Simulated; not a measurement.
# O8Zn2I2, a composed functional: a self-consistent calculation at fixed positions

Program: an electronic-structure code (development build), plane waves with its own PAW datasets. The cell is a known structure type with other elements put in, then strained and with its atoms displaced. It was generated, and needn't be a real material.

## Input

Lengths are in Å, energies in eV and positions fractional. Keys for the starting density, mixing and convergence are left out.

```yaml
crystal:
  lattice:
    - [0.134951, 5.653262, -0.025872]
    - [5.608933, 0.134951, 0.011621]
    - [2.859366, 2.922105, -6.086853]
  atoms:
    - { symbol: O, position: [0.243443, 0.340696, 0.805958] }
    - { symbol: O, position: [0.083905, 0.22463, 0.313765] }
    - { symbol: O, position: [0.948293, 0.839697, 0.809333] }
    - { symbol: O, position: [0.580804, 0.505914, 0.319292] }
    - { symbol: O, position: [0.505112, 0.889151, 0.71004] }
    - { symbol: O, position: [0.6437, 0.056078, 0.188449] }
    - { symbol: O, position: [0.778218, 0.407386, 0.682313] }
    - { symbol: O, position: [0.169594, 0.751699, 0.204195] }
    - { symbol: Zn, position: [0.48902, 0.492419, 0.00017] }
    - { symbol: Zn, position: [0.261057, 0.757867, 0.489378] }
    - { symbol: I, position: [0.007904, 0.98457, 0.004695] }
    - { symbol: I, position: [0.758518, 0.248011, 0.51083] }
kpoints:
  mp_grid: { grid: [4, 4, 3], shift: [0.0, 0.0, 0.0] }
magnetization:
  spin_polarized: false
scf:
  occupations: { method: fermi_dirac }
  lower_state_search: "off"
hamiltonian:
  pseudopotentials: { kind: paw }
  xc: { exchange: rpw86, correlation: vwn5 }
basis:
  ecutwfc: 420
```

## Result

- Free energy: -26648.5820 eV per cell, -2220.7152 eV per atom (its zero depends on the PAW datasets)
- Energy extrapolated to zero smearing: -26648.4904 eV per cell
- Valence electrons: 106
- k-points at the start of the run: 26
- Spin: not polarised

Electrons near each atom are the smooth valence density's integral over a sphere (radii in Å: O 0.95, Zn 1.40, I 1.40). The spheres may overlap, only waves up to 11 Å⁻¹ are summed, and the values aren't ionic charges.

| Atom | Electrons |
|---|---|
| O 1 | 5.50 |
| O 2 | 5.65 |
| O 3 | 5.51 |
| O 4 | 5.47 |
| O 5 | 5.48 |
| O 6 | 5.50 |
| O 7 | 5.65 |
| O 8 | 5.53 |
| Zn 9 | 10.52 |
| Zn 10 | 10.54 |
| I 11 | 14.99 |
| I 12 | 15.41 |

Long-wave Fourier components of the smooth valence density, as its integral over the cell times exp(-iG·r), in electrons:

| h k l | d, Å | Re | Im |
|---|---|---|---|
| 0 0 1 | 6.080 | -0.50 | 0.05 |
| 1 0 1 | 5.141 | 1.95 | -6.95 |
| 1 0 0 | 5.104 | 3.31 | 3.10 |
| 0 1 0 | 5.098 | 4.04 | -3.48 |
| 0 1 1 | 5.081 | 7.01 | 6.13 |
| 1 1 1 | 4.077 | -1.02 | 3.78 |
| 1 -1 0 | 3.886 | -0.30 | 0.65 |
| 1 1 2 | 3.392 | 39.2 | -2.02 |
| 1 1 0 | 3.381 | 38.9 | -0.37 |
| 1 0 2 | 3.308 | 10.3 | 5.61 |
| 0 1 -1 | 3.291 | 5.71 | 6.30 |
| 1 -1 1 | 3.289 | 39.0 | -0.67 |
| 1 0 -1 | 3.279 | 7.34 | -6.53 |
| 0 1 2 | 3.277 | 2.61 | -7.10 |

This state isn't known to be the ground state.
